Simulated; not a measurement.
# V4H, PBEsol: a self-consistent calculation at fixed positions

Program: an electronic-structure code (development build), plane waves with its own PAW datasets. The cell is a crystal's, with a point defect. It was generated, and needn't be a real material.

## Input

Lengths are in Å, energies in eV and positions fractional. Keys for the starting density, mixing and convergence are left out.

```yaml
crystal:
  lattice:
    - [2.317058, 4.765047, 0.001613]
    - [2.143025, -1.502106, -0.071221]
    - [0.524675, -0.041492, -4.192154]
  atoms:
    - { symbol: V, position: [0.025901, 0.004737, 0.972205] }
    - { symbol: V, position: [0.501359, 0.523258, 0.02102] }
    - { symbol: V, position: [0.235921, 0.732572, 0.491106] }
    - { symbol: V, position: [0.745224, 0.275243, 0.499045] }
    - { symbol: H, position: [0.851751, 0.645714, 0.784312] }
kpoints:
  mp_grid: { grid: [4, 7, 4], shift: [0.0, 0.5, 0.5] }
magnetization:
  spin_polarized: false
scf:
  occupations: { method: cold, width: 0.0218 }
  lower_state_search: "off"
hamiltonian:
  pseudopotentials: { kind: paw }
  xc: pbesol
basis:
  ecutwfc: 420
```

## Result

- Free energy: -11556.3854 eV per cell, -2311.2771 eV per atom (its zero depends on the PAW datasets)
- Energy extrapolated to zero smearing: -11556.3853 eV per cell
- Valence electrons: 53
- k-points at the start of the run: 56
- Spin: not polarised

Electrons near each atom are the smooth valence density's integral over a sphere (radii in Å: V 1.40, H 0.66). The spheres may overlap, only waves up to 11 Å⁻¹ are summed, and the values aren't ionic charges.

| Atom | Electrons |
|---|---|
| V 1 | 12.70 |
| V 2 | 12.41 |
| V 3 | 12.46 |
| V 4 | 12.50 |
| H 5 | 0.81 |

Long-wave Fourier components of the smooth valence density, as its integral over the cell times exp(-iG·r), in electrons:

| h k l | d, Å | Re | Im |
|---|---|---|---|
| 1 0 0 | 5.220 | 1.00 | -0.99 |
| 0 0 1 | 4.177 | -0.06 | 0.54 |
| 1 0 1 | 3.375 | -1.32 | 1.82 |
| 1 0 -1 | 3.159 | 0.13 | -4.26 |
| 2 0 0 | 2.610 | -0.41 | -3.72 |
| 0 1 0 | 2.558 | -2.21 | 1.35 |
| 1 -1 0 | 2.464 | 0.17 | -1.67 |
| 0 1 1 | 2.336 | 1.88 | 2.65 |
| 2 0 1 | 2.284 | 25.3 | -0.04 |
| 1 -1 -1 | 2.228 | 24.4 | 0.19 |
| 1 1 0 | 2.160 | 23.8 | -1.70 |
| 2 0 -1 | 2.149 | 24.1 | -0.94 |
| 0 0 2 | 2.089 | 22.7 | 1.41 |
| 0 1 -1 | 2.054 | 1.43 | -0.81 |

This state isn't known to be the ground state.
